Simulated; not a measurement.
# Cr2Pb4, r2SCANh: a self-consistent calculation at fixed positions

Program: an electronic-structure code (development build), plane waves with its own PAW datasets. The cell matches entry 4031247 of the Crystallography Open Database, at 1.028 times its volume per atom.

## Input

Lengths are in Å, energies in eV and positions fractional. Keys for the starting density, mixing and convergence are left out.

```yaml
crystal:
  lattice:
    - [7.07089008, 2.86671346, 0.0]
    - [7.07089008, -2.86671346, 0.0]
    - [3.06155913, 0.0, -6.53572312]
  atoms:
    - { symbol: Cr, position: [0.818, 0.818, 0.631], spin: 3.0 }
    - { symbol: Cr, position: [0.182, 0.182, 0.369], spin: -3.0 }
    - { symbol: Pb, position: [0.145, 0.145, 0.895], spin: 0.0 }
    - { symbol: Pb, position: [0.855, 0.855, 0.105], spin: 0.0 }
    - { symbol: Pb, position: [0.524, 0.524, 0.743], spin: 0.0 }
    - { symbol: Pb, position: [0.476, 0.476, 0.257], spin: 0.0 }
kpoints:
  mp_grid: { grid: [2, 2, 2], shift: [0, 0, 0] }
magnetization:
  spin_polarized: true
scf:
  occupations: { method: fermi_dirac }
hamiltonian:
  pseudopotentials: { kind: paw }
  xc: r2scanh
basis:
  ecutwfc: 500
```

## Result

The hybrid ran on the mesh above. Its free energy and density were then corrected to a 4×4×3 mesh, by adding the change that an r2SCAN run showed between the two meshes.

- Free energy: -54437.9460 eV per cell, -9072.9910 eV per atom (its zero depends on the PAW datasets)
- Valence electrons: 84
- k-points at the start of the run: 6
- Spin: collinear
- Total spin moment of the cell: about -0.4 μB

Electrons near each atom are the smooth valence density's integral over a sphere (radii in Å: Cr 1.40, Pb 1.40). The spheres may overlap, only waves up to 11 Å⁻¹ are summed, and the values aren't ionic charges. The spin moments are the program's own, from other spheres that don't overlap.

| Atom | Electrons | Spin moment, μB |
|---|---|---|
| Cr 1 | 12.67 | 4.74 |
| Cr 2 | 12.67 | -4.80 |
| Pb 3 | 11.84 | -0.16 |
| Pb 4 | 11.84 | -0.04 |
| Pb 5 | 11.83 | -0.09 |
| Pb 6 | 11.83 | 0.11 |

Long-wave Fourier components of the smooth valence density, as its integral over the cell times exp(-iG·r), in electrons:

| h k l | d, Å | Re | Im |
|---|---|---|---|
| 0 0 1 | 6.536 | 0.73 | -0.01 |
| 1 1 0 | 6.403 | 0.28 | 0.02 |
| 1 1 1 | 6.027 | 12.6 | 0.01 |
| 0 1 0 | 5.233 | 1.65 | 0.02 |
| 1 0 0 | 5.233 | 1.65 | 0.02 |
| 0 1 1 | 4.481 | -4.08 | 0.01 |
| 1 0 1 | 4.481 | -4.08 | 0.01 |
| 1 1 -1 | 3.833 | 0.63 | 0.03 |
| 0 1 -1 | 3.778 | 11.8 | 0.00 |
| 1 0 -1 | 3.778 | 11.8 | 0.00 |
| 1 1 2 | 3.592 | 14.8 | -0.01 |
| 1 2 1 | 3.574 | 2.55 | 0.01 |
| 2 1 1 | 3.574 | 2.55 | 0.01 |
| 2 2 1 | 3.526 | 8.94 | 0.03 |

This state isn't known to be the ground state.
